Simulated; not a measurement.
# O2La2Se, a composed functional: a self-consistent calculation at fixed positions

Program: an electronic-structure code (development build), plane waves with its own PAW datasets. The cell is a known structure type with other elements put in, then strained and with its atoms displaced. It was generated, and needn't be a real material.

## Input

Lengths are in Å, energies in eV and positions fractional. Keys for the starting density, mixing and convergence are left out.

```yaml
crystal:
  lattice:
    - [3.990274, 0.016397, -0.004149]
    - [-1.980937, 3.469395, 0.03588]
    - [-0.007378, 0.069412, 6.979547]
  atoms:
    - { symbol: O, position: [0.33082, 0.654255, 0.616487] }
    - { symbol: O, position: [0.668887, 0.327499, 0.367344] }
    - { symbol: La, position: [0.395443, 0.680306, 0.295342] }
    - { symbol: La, position: [0.664854, 0.283212, 0.695065] }
    - { symbol: Se, position: [0.991265, 0.972428, 0.007297] }
kpoints:
  mp_grid: { grid: [5, 5, 3], shift: [0.5, 0.5, 0.5] }
magnetization:
  spin_polarized: false
scf:
  occupations: { method: fermi_dirac }
  lower_state_search: "off"
hamiltonian:
  pseudopotentials: { kind: paw }
  xc:
    exchange: { pbe: { weight: 1.0, kappa: 1.182, mu: 0.2609 } }
    correlation: { pbe: { weight: 1.0, beta: 0.0638 } }
basis:
  ecutwfc: 420
```

## Result

- Free energy: -19251.5372 eV per cell, -3850.3074 eV per atom (its zero depends on the PAW datasets)
- Energy extrapolated to zero smearing: -19251.5372 eV per cell
- Valence electrons: 50
- k-points at the start of the run: 38
- Spin: not polarised

Electrons near each atom are the smooth valence density's integral over a sphere (radii in Å: O 0.95, La 1.40, Se 1.40). The spheres may overlap, only waves up to 11 Å⁻¹ are summed, and the values aren't ionic charges.

| Atom | Electrons |
|---|---|
| O 1 | 5.77 |
| O 2 | 5.77 |
| La 3 | 8.46 |
| La 4 | 8.37 |
| Se 5 | 15.18 |

Long-wave Fourier components of the smooth valence density, as the integral over the cell of the density times exp(-iG·r), in electrons:

| h k l | d, Å | Re | Im |
|---|---|---|---|
| 0 0 1 | 6.979 | 1.32 | -1.29 |
| 0 0 2 | 3.489 | 3.82 | -1.56 |
| 0 1 0 | 3.477 | 3.36 | 1.42 |
| 1 0 0 | 3.473 | 0.41 | 1.91 |
| 1 -1 0 | 3.449 | 2.06 | 0.39 |
| 0 1 1 | 3.137 | 17.8 | 2.47 |
| 1 0 1 | 3.119 | 16.0 | 1.29 |
| 1 -1 -1 | 3.106 | 14.8 | 0.12 |
| 1 0 -1 | 3.100 | 16.4 | -0.46 |
| 0 1 -1 | 3.088 | 13.2 | 1.91 |
| 1 -1 1 | 3.078 | 16.7 | -4.05 |
| 0 1 2 | 2.487 | 14.4 | 1.52 |
| 1 0 2 | 2.471 | 7.94 | -1.73 |
| 1 -1 -2 | 2.467 | 7.36 | -0.98 |

This state isn't known to be the ground state.
